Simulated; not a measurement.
# N6Cl4Ni2S4, a composed functional: a self-consistent calculation at fixed positions

Program: an electronic-structure code (development build), plane waves with its own PAW datasets. The cell is a known structure type with other elements put in, at an estimated volume. It was generated, and needn't be a real material.

## Input

Lengths are in Å, energies in eV and positions fractional. Keys for the starting density, mixing and convergence are left out.

```yaml
crystal:
  lattice:
    - [5.7073268, 0.0, 0.0]
    - [-0.91678901, 6.88936113, 0.0]
    - [-1.29033693, -0.90204288, 7.5591152]
  atoms:
    - { symbol: "N", position: [0.9345, 0.078, 0.8591] }
    - { symbol: "N", position: [0.0655, 0.922, 0.1409] }
    - { symbol: "N", position: [0.3392, 0.3044, 0.8423] }
    - { symbol: "N", position: [0.6608, 0.6956, 0.1577] }
    - { symbol: Cl, position: [0.3741, 0.8763, 0.8243] }
    - { symbol: Cl, position: [0.6259, 0.1237, 0.1757] }
    - { symbol: Ni, position: [0.2422, 0.1502, 0.9846] }
    - { symbol: Ni, position: [0.7578, 0.8498, 0.0154] }
    - { symbol: S, position: [0.2559, 0.3705, 0.6538] }
    - { symbol: S, position: [0.7441, 0.6295, 0.3462] }
    - { symbol: "N", position: [0.9853, 0.266, 0.5792] }
    - { symbol: "N", position: [0.0147, 0.734, 0.4208] }
    - { symbol: Cl, position: [0.1966, 0.377, 0.2017] }
    - { symbol: Cl, position: [0.8034, 0.623, 0.7983] }
    - { symbol: S, position: [0.8169, 0.1262, 0.6713] }
    - { symbol: S, position: [0.1831, 0.8738, 0.3287] }
kpoints:
  mp_grid: { grid: [3, 3, 3], shift: [0.0, 0.5, 0.5] }
magnetization:
  spin_polarized: false
scf:
  occupations: { method: fermi_dirac, width: 0.1037 }
  lower_state_search: "off"
hamiltonian:
  pseudopotentials: { kind: paw }
  xc: { exchange: { slater: 0.37, b88: 0.63 }, correlation: lda }
basis:
  ecutwfc: 420
```

## Result

- Free energy: -21914.2104 eV per cell, -1369.6381 eV per atom (its zero depends on the PAW datasets)
- Energy extrapolated to zero smearing: -21914.0652 eV per cell
- Valence electrons: 118
- k-points at the start of the run: 14
- Spin: not polarised

Electrons near each atom are the smooth valence density's integral over a sphere (radii in Å: N 1.02, Cl 1.28, Ni 1.38, S 1.32). The spheres may overlap, only waves up to 11 Å⁻¹ are summed, and the values aren't ionic charges.

| Atom | Electrons |
|---|---|
| N 1 | 5.00 |
| N 2 | 5.00 |
| N 3 | 5.05 |
| N 4 | 5.05 |
| Cl 5 | 6.17 |
| Cl 6 | 6.17 |
| Ni 7 | 18.34 |
| Ni 8 | 18.34 |
| S 9 | 6.33 |
| S 10 | 6.33 |
| N 11 | 5.30 |
| N 12 | 5.30 |
| Cl 13 | 6.18 |
| Cl 14 | 6.18 |
| S 15 | 6.45 |
| S 16 | 6.45 |

Long-wave Fourier components of the smooth valence density, as its integral over the cell times exp(-iG·r), in electrons:

| h k l | d, Å | Re | Im |
|---|---|---|---|
| 0 0 1 | 7.559 | 35.6 | 0.00 |
| 0 1 0 | 6.841 | 23.8 | 0.00 |
| 1 0 0 | 5.563 | 12.9 | 0.00 |
| 0 1 -1 | 5.401 | 11.8 | 0.00 |
| 1 0 -1 | 4.929 | -10.7 | 0.00 |
| 0 1 1 | 4.797 | 36.2 | 0.00 |
| 1 -1 0 | 4.674 | 35.0 | 0.00 |
| 1 0 1 | 4.136 | -3.46 | 0.00 |
| 1 -1 -1 | 4.109 | 35.8 | 0.00 |
| 1 1 0 | 4.030 | -27.3 | 0.00 |
| 1 1 -1 | 3.897 | -30.5 | 0.00 |
| 1 -1 1 | 3.853 | 22.3 | 0.00 |
| 0 0 2 | 3.780 | 9.74 | 0.00 |
| 0 1 -2 | 3.488 | 23.7 | 0.00 |

This state isn't known to be the ground state.
